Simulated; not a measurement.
# Lu2Sb2O8, r2SCAN: a self-consistent calculation at fixed positions

Program: an electronic-structure code (development build), plane waves with its own PAW datasets. The cell is a known structure type with other elements put in, at an estimated volume. It was generated, and needn't be a real material.

## Input

Lengths are in Å, energies in eV and positions fractional. Keys for the starting density, mixing and convergence are left out.

```yaml
crystal:
  lattice:
    - [-3.52127, 3.52127, 3.087211]
    - [3.52127, -3.52127, 3.087211]
    - [3.52127, 3.52127, -3.087211]
  atoms:
    - { symbol: Lu, position: [0.875, 0.125, 0.75] }
    - { symbol: Lu, position: [0.125, 0.875, 0.25] }
    - { symbol: Sb, position: [0.625, 0.375, 0.25] }
    - { symbol: Sb, position: [0.375, 0.625, 0.75] }
    - { symbol: O, position: [0.2873, 0.2138, 0.0735] }
    - { symbol: O, position: [0.2138, 0.6403, 0.9265] }
    - { symbol: O, position: [0.6403, 0.2138, 0.4265] }
    - { symbol: O, position: [0.2138, 0.2873, 0.5735] }
    - { symbol: O, position: [0.7127, 0.7862, 0.9265] }
    - { symbol: O, position: [0.7862, 0.7127, 0.4265] }
    - { symbol: O, position: [0.3597, 0.7862, 0.5735] }
    - { symbol: O, position: [0.7862, 0.3597, 0.0735] }
kpoints:
  mp_grid: { grid: [4, 4, 4], shift: [0.5, 0.5, 0.5] }
magnetization:
  spin_polarized: false
scf:
  occupations: { method: fermi_dirac }
  lower_state_search: "off"
hamiltonian:
  pseudopotentials: { kind: paw }
  xc: r2scan
total_charge: 2
basis:
  ecutwfc: 500
```

## Result

- Free energy: -47042.1034 eV per cell, -3920.1753 eV per atom (its zero depends on the PAW datasets)
- Energy extrapolated to zero smearing: -47041.9272 eV per cell
- Valence electrons: 126
- k-points at the start of the run: 11
- Spin: not polarised

Electrons near each atom are the smooth valence density's integral over a sphere (radii in Å: Lu 1.40, Sb 1.40, O 0.95). The spheres may overlap, only waves up to 11 Å⁻¹ are summed, and the values aren't ionic charges.

| Atom | Electrons |
|---|---|
| Lu 1 | 22.63 |
| Lu 2 | 22.63 |
| Sb 3 | 17.78 |
| Sb 4 | 17.78 |
| O 5 | 6.01 |
| O 6 | 6.01 |
| O 7 | 6.01 |
| O 8 | 6.01 |
| O 9 | 6.01 |
| O 10 | 6.01 |
| O 11 | 6.01 |
| O 12 | 6.01 |

Long-wave Fourier components of the smooth valence density, as its integral over the cell times exp(-iG·r), in electrons:

| h k l | d, Å | Re | Im |
|---|---|---|---|
| 0 1 0 | 4.643 | 8.68 | 0.00 |
| 0 1 -1 | 4.643 | -8.68 | 0.00 |
| 1 0 0 | 4.643 | 8.68 | 0.00 |
| 1 0 -1 | 4.643 | 8.68 | 0.00 |
| 1 -1 1 | 3.521 | -64.4 | 0.00 |
| 1 -1 -1 | 3.521 | 64.4 | 0.00 |
| 0 1 1 | 2.806 | 1.60 | 0.00 |
| 0 1 -2 | 2.806 | -1.60 | 0.00 |
| 1 0 1 | 2.806 | -1.60 | 0.00 |
| 1 0 -2 | 2.806 | -1.60 | 0.00 |
| 1 -2 0 | 2.806 | -1.60 | 0.00 |
| 1 -2 1 | 2.806 | -1.60 | 0.00 |
| 2 -1 0 | 2.806 | -1.60 | 0.00 |
| 2 -1 -1 | 2.806 | 1.60 | 0.00 |

This state isn't known to be the ground state.
